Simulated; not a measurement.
# Ga4CaBaO8, a composed functional: a self-consistent calculation at fixed positions

Program: an electronic-structure code (development build), plane waves with its own PAW datasets. The cell matches entry 2008101 of the Crystallography Open Database, at 1.009 times its volume per atom.

## Input

Lengths are in Å, energies in eV and positions fractional. Keys for the starting density, mixing and convergence are left out.

```yaml
crystal:
  lattice:
    - [0.0, 0.0, 5.176803]
    - [4.139386, -4.618298, 2.588402]
    - [4.139386, 4.618298, -2.588402]
  atoms:
    - { symbol: Ga, position: [0.6284, 0.1244, 0.4588] }
    - { symbol: Ga, position: [0.294, 0.8756, 0.5412] }
    - { symbol: Ga, position: [0.6284, 0.5412, 0.8756] }
    - { symbol: Ga, position: [0.294, 0.4588, 0.1244] }
    - { symbol: Ca, position: [0.9339, 0.5, 0.5] }
    - { symbol: Ba, position: [0.0, 0.0, 0.0] }
    - { symbol: O, position: [0.2746, 0.1245, 0.4633] }
    - { symbol: O, position: [0.9358, 0.8755, 0.5367] }
    - { symbol: O, position: [0.2746, 0.5367, 0.8755] }
    - { symbol: O, position: [0.9358, 0.4633, 0.1245] }
    - { symbol: O, position: [0.4086, 0.6704, 0.3296] }
    - { symbol: O, position: [0.7494, 0.3296, 0.6704] }
    - { symbol: O, position: [0.581, 0.1872, 0.1872] }
    - { symbol: O, position: [0.581, 0.8128, 0.8128] }
kpoints:
  mp_grid: { grid: [4, 3, 3], shift: [0.0, 0.5, 0.5] }
magnetization:
  spin_polarized: false
scf:
  occupations: { method: fermi_dirac }
  lower_state_search: "off"
hamiltonian:
  pseudopotentials: { kind: paw }
  xc:
    exchange: { pbe: { weight: 1.0, kappa: 1.175, mu: 0.164 } }
    correlation: pbe
basis:
  ecutwfc: 420
```

## Result

- Free energy: -27258.6015 eV per cell, -1947.0430 eV per atom (its zero depends on the PAW datasets)
- Energy extrapolated to zero smearing: -27258.6015 eV per cell
- Valence electrons: 120
- k-points at the start of the run: 14
- Spin: not polarised

Electrons near each atom are the smooth valence density's integral over a sphere (radii in Å: Ga 1.40, Ca 1.40, Ba 1.40, O 0.95). The spheres may overlap, only waves up to 11 Å⁻¹ are summed, and the values aren't ionic charges.

| Atom | Electrons |
|---|---|
| Ga 1 | 13.43 |
| Ga 2 | 13.43 |
| Ga 3 | 13.43 |
| Ga 4 | 13.43 |
| Ca 5 | 8.45 |
| Ba 6 | 7.37 |
| O 7 | 5.74 |
| O 8 | 5.74 |
| O 9 | 5.74 |
| O 10 | 5.74 |
| O 11 | 5.76 |
| O 12 | 5.76 |
| O 13 | 5.70 |
| O 14 | 5.70 |

Long-wave Fourier components of the smooth valence density, as its integral over the cell times exp(-iG·r), in electrons:

| h k l | d, Å | Re | Im |
|---|---|---|---|
| 0 0 1 | 6.165 | -11.0 | 0.00 |
| 0 1 0 | 6.165 | -11.0 | 0.00 |
| 0 1 -1 | 4.618 | -14.7 | 0.00 |
| 1 0 0 | 4.516 | -13.6 | -0.80 |
| 1 1 -1 | 4.516 | -13.6 | -0.80 |
| 1 0 -1 | 4.389 | 10.9 | 0.13 |
| 1 1 0 | 4.389 | 10.9 | 0.13 |
| 0 1 1 | 4.139 | -38.2 | 0.00 |
| 1 0 1 | 3.182 | -11.8 | -1.08 |
| 1 1 -2 | 3.182 | -11.8 | -1.08 |
| 1 2 -1 | 3.182 | -11.8 | -1.08 |
| 1 -1 0 | 3.182 | -11.8 | -1.08 |
| 0 0 2 | 3.082 | 22.0 | 0.00 |
| 0 2 0 | 3.082 | 22.0 | 0.00 |

This state isn't known to be the ground state.
